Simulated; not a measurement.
# N4Be4Ca2, PBE: a self-consistent calculation at fixed positions

Program: an electronic-structure code (development build), plane waves with its own PAW datasets. The cell is strained, with displaced atoms. It was generated, and needn't be a real material.

## Input

Lengths are in Å, energies in eV and positions fractional. Keys for the starting density, mixing and convergence are left out.

```yaml
crystal:
  lattice:
    - [-2.816552, 2.827638, 3.452124]
    - [2.826824, -2.797104, 3.435745]
    - [2.789391, 2.769942, -3.427441]
  atoms:
    - { symbol: "N", position: [0.33731, 0.831092, 0.159684] }
    - { symbol: "N", position: [0.836746, 0.686289, 0.518662] }
    - { symbol: "N", position: [0.661197, 0.160666, 0.840025] }
    - { symbol: "N", position: [0.157429, 0.32274, 0.48791] }
    - { symbol: Be, position: [0.884723, 0.375241, 0.261692] }
    - { symbol: Be, position: [0.37852, 0.117883, 0.484847] }
    - { symbol: Be, position: [0.126133, 0.621502, 0.743874] }
    - { symbol: Be, position: [0.628945, 0.893906, 0.51024] }
    - { symbol: Ca, position: [0.259845, 0.243847, 0.007919] }
    - { symbol: Ca, position: [0.739307, 0.752727, 0.986332] }
kpoints:
  mp_grid: { grid: [4, 4, 5], shift: [0.0, 0.5, 0.5] }
magnetization:
  spin_polarized: false
scf:
  occupations: { method: fermi_dirac, width: 0.0456 }
  lower_state_search: "off"
hamiltonian:
  pseudopotentials: { kind: paw }
  xc: pbe
basis:
  ecutwfc: 420
```

## Result

- Free energy: -5551.3291 eV per cell, -555.1329 eV per atom (its zero depends on the PAW datasets)
- Energy extrapolated to zero smearing: -5551.3291 eV per cell
- Valence electrons: 48
- k-points at the start of the run: 40
- Spin: not polarised

Electrons near each atom are the smooth valence density's integral over a sphere (radii in Å: N 1.02, Be 1.31, Ca 1.40). The spheres may overlap, only waves up to 11 Å⁻¹ are summed, and the values aren't ionic charges.

| Atom | Electrons |
|---|---|
| N 1 | 5.07 |
| N 2 | 5.01 |
| N 3 | 5.05 |
| N 4 | 5.07 |
| Be 5 | 3.78 |
| Be 6 | 3.70 |
| Be 7 | 3.80 |
| Be 8 | 3.94 |
| Ca 9 | 8.53 |
| Ca 10 | 8.54 |

Long-wave Fourier components of the smooth valence density, as the integral over the cell of the density times exp(-iG·r), in electrons:

| h k l | d, Å | Re | Im |
|---|---|---|---|
| 1 0 0 | 4.363 | -0.82 | 0.05 |
| 0 1 0 | 4.359 | 1.36 | 0.17 |
| 1 0 -1 | 4.346 | 0.00 | -0.18 |
| 0 1 -1 | 4.325 | 1.89 | -0.04 |
| 1 -1 0 | 3.984 | 7.86 | 0.37 |
| 0 0 1 | 3.945 | 7.87 | 0.40 |
| 1 1 -1 | 3.444 | 6.29 | 0.26 |
| 1 -1 -1 | 2.808 | 2.95 | -0.51 |
| 1 -1 1 | 2.799 | 4.00 | 0.07 |
| 2 0 -1 | 2.611 | -13.8 | 0.33 |
| 1 1 0 | 2.605 | -14.0 | 0.05 |
| 0 2 -1 | 2.600 | -13.3 | -0.52 |
| 1 1 -2 | 2.584 | -13.0 | 0.19 |
| 2 -1 -1 | 2.367 | -7.96 | -0.44 |

This state isn't known to be the ground state.
